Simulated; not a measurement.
# Ni2F6, a composed functional: a self-consistent calculation at fixed positions

Program: an electronic-structure code (development build), plane waves with its own PAW datasets. The cell is a known structure type with other elements put in, at an estimated volume. It was generated, and needn't be a real material.

## Input

Lengths are in Å, energies in eV and positions fractional. Keys for the starting density, mixing and convergence are left out.

```yaml
crystal:
  lattice:
    - [4.94966212, 0.0, 0.0]
    - [-2.47483157, 4.28653437, 0.0]
    - [-2.47483157, 1.42884108, 4.50480601]
  atoms:
    - { symbol: Ni, position: [0.0, 0.0, 0.0] }
    - { symbol: Ni, position: [0.5, 0.5, 0.5] }
    - { symbol: F, position: [0.1175, 0.25, 0.25] }
    - { symbol: F, position: [0.75, 0.6175, 0.25] }
    - { symbol: F, position: [0.3825, 0.8825, 0.25] }
    - { symbol: F, position: [0.8825, 0.75, 0.75] }
    - { symbol: F, position: [0.25, 0.3825, 0.75] }
    - { symbol: F, position: [0.6175, 0.1175, 0.75] }
kpoints:
  mp_grid: { grid: [5, 5, 4], shift: [0.0, 0.0, 0.0] }
magnetization:
  spin_polarized: false
scf:
  occupations: { method: fermi_dirac, width: 0.0134 }
  lower_state_search: "off"
hamiltonian:
  pseudopotentials: { kind: paw }
  xc: { exchange: { b88: 0.4, slater: 0.6 }, correlation: vwn5 }
total_charge: -2
basis:
  ecutwfc: 420
```

## Result

- Free energy: -16442.1663 eV per cell, -2055.2708 eV per atom (its zero depends on the PAW datasets)
- Energy extrapolated to zero smearing: -16442.1641 eV per cell
- Valence electrons: 80
- k-points at the start of the run: 33
- Spin: not polarised

Electrons near each atom are the smooth valence density's integral over a sphere (radii in Å: Ni 1.38, F 0.96). The spheres may overlap, only waves up to 11 Å⁻¹ are summed, and the values aren't ionic charges.

| Atom | Electrons |
|---|---|
| Ni 1 | 18.42 |
| Ni 2 | 18.42 |
| F 3 | 6.76 |
| F 4 | 6.76 |
| F 5 | 6.76 |
| F 6 | 6.76 |
| F 7 | 6.76 |
| F 8 | 6.76 |

Long-wave Fourier components of the smooth valence density, as its integral over the cell times exp(-iG·r), in electrons:

| h k l | d, Å | Re | Im |
|---|---|---|---|
| 1 0 -1 | 3.620 | 33.2 | 0.00 |
| 1 -1 0 | 3.620 | 33.2 | 0.00 |
| 0 1 1 | 3.620 | 33.2 | 0.00 |
| 0 1 -1 | 2.654 | 21.9 | 0.00 |
| 1 0 1 | 2.654 | 21.9 | 0.00 |
| 1 -1 -2 | 2.654 | 21.9 | 0.00 |
| 2 -1 -1 | 2.475 | 10.5 | 0.00 |
| 1 1 0 | 2.475 | 10.5 | 0.00 |
| 1 -2 -1 | 2.475 | 10.5 | 0.00 |
| 0 0 2 | 2.252 | -3.86 | 0.00 |
| 2 -1 -2 | 2.169 | -21.5 | 0.00 |
| 1 1 1 | 2.169 | -21.5 | 0.00 |
| 1 1 -1 | 2.169 | 21.5 | 0.00 |
| 1 -2 0 | 2.169 | -21.5 | 0.00 |

This state isn't known to be the ground state.
